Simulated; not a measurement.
# TmB2Co3, PBE: a self-consistent calculation at fixed positions

Program: an electronic-structure code (development build), plane waves with its own PAW datasets. The cell is strained, with displaced atoms. It was generated, and needn't be a real material.

## Input

Lengths are in Å, energies in eV and positions fractional. Keys for the starting density, mixing and convergence are left out.

```yaml
crystal:
  lattice:
    - [2.466057, 4.364986, -0.037828]
    - [-2.272495, 4.253233, -0.01831]
    - [-0.011807, -0.019605, 3.035442]
  atoms:
    - { symbol: Tm, position: [0.038432, 0.966308, 0.94108], spin: 2.0 }
    - { symbol: B, position: [0.26027, 0.319959, 0.990706], spin: 0.0 }
    - { symbol: B, position: [0.728469, 0.601765, 0.937258], spin: 0.0 }
    - { symbol: Co, position: [0.551485, 0.456497, 0.508268], spin: 3.0 }
    - { symbol: Co, position: [0.547335, 0.984463, 0.484457], spin: 3.0 }
    - { symbol: Co, position: [0.987131, 0.517215, 0.489112], spin: 3.0 }
kpoints:
  mp_grid: { grid: [4, 5, 6], shift: [0.0, 0.0, 0.0] }
magnetization:
  spin_polarized: true
scf:
  occupations: { method: fermi_dirac, width: 0.0124 }
hamiltonian:
  pseudopotentials: { kind: paw }
  xc: pbe
basis:
  ecutwfc: 420
```

## Result

- Free energy: -28602.3834 eV per cell, -4767.0639 eV per atom (its zero depends on the PAW datasets)
- Energy extrapolated to zero smearing: -28602.3797 eV per cell
- Valence electrons: 80
- k-points at the start of the run: 62
- Spin: collinear
- Total spin moment of the cell: about 2.2 μB

Electrons near each atom are the smooth valence density's integral over a sphere (radii in Å: Tm 1.40, B 1.15, Co 1.39). The spheres may overlap, only waves up to 11 Å⁻¹ are summed, and the values aren't ionic charges. The spin moments are the program's own, from other spheres that don't overlap.

| Atom | Electrons | Spin moment, μB |
|---|---|---|
| Tm 1 | 21.19 | 1.53 |
| B 2 | 3.13 | -0.02 |
| B 3 | 3.50 | -0.01 |
| Co 4 | 17.33 | 0.34 |
| Co 5 | 17.49 | 0.36 |
| Co 6 | 18.22 | 0.12 |

Long-wave Fourier components of the smooth valence density, as the integral over the cell of the density times exp(-iG·r), in electrons:

| h k l | d, Å | Re | Im |
|---|---|---|---|
| 1 1 0 | 4.305 | 1.57 | 1.16 |
| 1 0 0 | 4.232 | 4.48 | 5.60 |
| 0 1 0 | 4.071 | 1.67 | 2.31 |
| 0 0 1 | 3.035 | -20.5 | 5.00 |
| 2 1 0 | 2.506 | 2.88 | -5.05 |
| 1 1 -1 | 2.496 | 22.0 | -9.92 |
| 1 0 -1 | 2.482 | 21.5 | -15.5 |
| 1 1 1 | 2.466 | 23.3 | 4.53 |
| 1 0 1 | 2.451 | 23.4 | -6.38 |
| 0 1 1 | 2.434 | 21.2 | 6.67 |
| 0 1 -1 | 2.433 | 23.0 | -0.51 |
| 1 2 0 | 2.406 | 3.92 | 0.60 |
| 1 -1 0 | 2.367 | 1.55 | -10.1 |
| 2 2 0 | 2.153 | 41.9 | -6.23 |

This state isn't known to be the ground state. An open f shell has many self-consistent states, and a run often ends in a higher one.
